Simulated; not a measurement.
# Se6Yb2Pr2, PBE: a self-consistent calculation at fixed positions

Program: an electronic-structure code (development build), plane waves with its own PAW datasets. The cell is a known structure type with other elements put in, at an estimated volume. It was generated, and needn't be a real material.

## Input

Lengths are in Å, energies in eV and positions fractional. Keys for the starting density, mixing and convergence are left out.

```yaml
crystal:
  lattice:
    - [4.04540849, 0.0, 0.0]
    - [2.02270425, -6.59508299, 0.0]
    - [0.0, 0.0, -9.96718376]
  atoms:
    - { symbol: Se, position: [0.088, 0.824, 0.75] }
    - { symbol: Se, position: [0.912, 0.176, 0.25] }
    - { symbol: Yb, position: [0.0, 0.0, 0.0], spin: 1.0 }
    - { symbol: Yb, position: [0.0, 0.0, 0.5], spin: -1.0 }
    - { symbol: Se, position: [0.35551, 0.28898, 0.9366] }
    - { symbol: Se, position: [0.64449, 0.71102, 0.4366] }
    - { symbol: Se, position: [0.64449, 0.71102, 0.0634] }
    - { symbol: Se, position: [0.35551, 0.28898, 0.5634] }
    - { symbol: Pr, position: [0.74853, 0.50294, 0.75], spin: 2.0 }
    - { symbol: Pr, position: [0.25147, 0.49706, 0.25], spin: -2.0 }
kpoints:
  mp_grid: { grid: [5, 3, 2], shift: [0.5, 0.5, 0.0] }
magnetization:
  spin_polarized: true
scf:
  occupations: { method: fermi_dirac }
hamiltonian:
  pseudopotentials: { kind: paw }
  xc: pbe
basis:
  ecutwfc: 420
```

## Result

- Free energy: -74291.0836 eV per cell, -7429.1084 eV per atom (its zero depends on the PAW datasets)
- Energy extrapolated to zero smearing: -74290.7538 eV per cell
- Valence electrons: 170
- k-points at the start of the run: 16
- Spin: collinear
- Total spin moment of the cell: about 0.0 μB

Electrons near each atom are the smooth valence density's integral over a sphere (radii in Å: Se 1.40, Yb 1.40, Pr 1.40). The spheres may overlap, only waves up to 11 Å⁻¹ are summed, and the values aren't ionic charges. The spin moments are the program's own, from other spheres that don't overlap.

| Atom | Electrons | Spin moment, μB |
|---|---|---|
| Se 1 | 15.15 | -0.05 |
| Se 2 | 15.15 | 0.05 |
| Yb 3 | 22.01 | 0.32 |
| Yb 4 | 22.01 | -0.32 |
| Se 5 | 15.06 | -0.01 |
| Se 6 | 15.06 | 0.01 |
| Se 7 | 15.06 | 0.04 |
| Se 8 | 15.06 | -0.04 |
| Pr 9 | 10.31 | 1.91 |
| Pr 10 | 10.31 | -1.91 |

Long-wave Fourier components of the smooth valence density, as its integral over the cell times exp(-iG·r), in electrons:

| h k l | d, Å | Re | Im |
|---|---|---|---|
| 0 1 0 | 6.595 | 21.3 | 0.00 |
| 0 1 1 | 5.500 | -4.40 | 0.00 |
| 0 1 -1 | 5.500 | 4.40 | 0.00 |
| 0 0 2 | 4.984 | 33.3 | 0.00 |
| 0 1 2 | 3.976 | 32.9 | 0.00 |
| 0 1 -2 | 3.976 | 32.9 | 0.00 |
| 1 0 0 | 3.868 | 27.4 | 0.00 |
| 1 1 0 | 3.868 | 27.4 | 0.00 |
| 1 0 1 | 3.606 | 13.8 | 0.00 |
| 1 0 -1 | 3.606 | -13.8 | 0.00 |
| 1 1 1 | 3.606 | -13.8 | 0.00 |
| 1 1 -1 | 3.606 | 13.8 | 0.00 |
| 0 2 0 | 3.297 | -7.58 | 0.00 |
| 0 2 1 | 3.131 | -25.7 | 0.00 |

This state isn't known to be the ground state. An open f shell has many self-consistent states, and a run often ends in a higher one.
